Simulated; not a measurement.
# B4F8, PBE: a self-consistent calculation at fixed positions

Program: an electronic-structure code (development build), plane waves with its own PAW datasets. The cell is strained, with displaced atoms. It was generated, and needn't be a real material.

## Input

Lengths are in Å, energies in eV and positions fractional. Keys for the starting density, mixing and convergence are left out.

```yaml
crystal:
  lattice:
    - [5.50979, -0.056094, -0.077744]
    - [-0.066769, 6.11557, -0.140916]
    - [-1.115839, -0.090995, 4.78964]
  atoms:
    - { symbol: B, position: [0.626525, 0.061505, 0.488607] }
    - { symbol: B, position: [0.870507, 0.55918, 0.009871] }
    - { symbol: B, position: [0.364781, 0.941707, 0.498839] }
    - { symbol: B, position: [0.123233, 0.436236, 0.985319] }
    - { symbol: F, position: [0.735445, 0.200402, 0.67811] }
    - { symbol: F, position: [0.766752, 0.703639, 0.811791] }
    - { symbol: F, position: [0.268057, 0.797152, 0.31757] }
    - { symbol: F, position: [0.230355, 0.302282, 0.174953] }
    - { symbol: F, position: [0.751527, 0.035896, 0.287721] }
    - { symbol: F, position: [0.757726, 0.549572, 0.223125] }
    - { symbol: F, position: [0.248387, 0.964043, 0.726221] }
    - { symbol: F, position: [0.24597, 0.472324, 0.784858] }
kpoints:
  mp_grid: { grid: [4, 3, 4], shift: [0.0, 0.0, 0.0] }
magnetization:
  spin_polarized: false
scf:
  occupations: { method: fermi_dirac }
  lower_state_search: "off"
hamiltonian:
  pseudopotentials: { kind: paw }
  xc: pbe
basis:
  ecutwfc: 420
```

## Result

- Free energy: -7096.0081 eV per cell, -591.3340 eV per atom (its zero depends on the PAW datasets)
- Energy extrapolated to zero smearing: -7096.0081 eV per cell
- Valence electrons: 68
- k-points at the start of the run: 26
- Spin: not polarised

Electrons near each atom are the smooth valence density's integral over a sphere (radii in Å: B 1.15, F 0.96). The spheres may overlap, only waves up to 11 Å⁻¹ are summed, and the values aren't ionic charges.

| Atom | Electrons |
|---|---|
| B 1 | 5.57 |
| B 2 | 4.89 |
| B 3 | 5.29 |
| B 4 | 5.26 |
| F 5 | 6.89 |
| F 6 | 6.80 |
| F 7 | 6.90 |
| F 8 | 6.85 |
| F 9 | 6.83 |
| F 10 | 6.81 |
| F 11 | 6.77 |
| F 12 | 6.82 |

Long-wave Fourier components of the smooth valence density, as its integral over the cell times exp(-iG·r), in electrons:

| h k l | d, Å | Re | Im |
|---|---|---|---|
| 0 1 0 | 6.110 | 0.04 | 0.90 |
| 1 0 0 | 5.346 | 0.84 | 0.01 |
| 0 0 1 | 4.770 | -0.09 | 0.16 |
| 1 -1 0 | 4.087 | -5.64 | 0.55 |
| 1 0 -1 | 4.082 | 3.70 | -1.39 |
| 1 1 0 | 3.963 | -5.87 | 0.23 |
| 0 1 -1 | 3.844 | -13.8 | -0.07 |
| 0 1 1 | 3.681 | -13.1 | -0.08 |
| 1 1 -1 | 3.418 | -9.80 | -0.82 |
| 1 -1 -1 | 3.372 | 9.24 | 0.29 |
| 1 0 1 | 3.196 | 6.95 | -1.20 |
| 0 2 0 | 3.055 | 5.43 | -1.12 |
| 1 -1 1 | 2.890 | 12.5 | -0.06 |
| 1 1 1 | 2.777 | -12.3 | 0.49 |

This state isn't known to be the ground state.
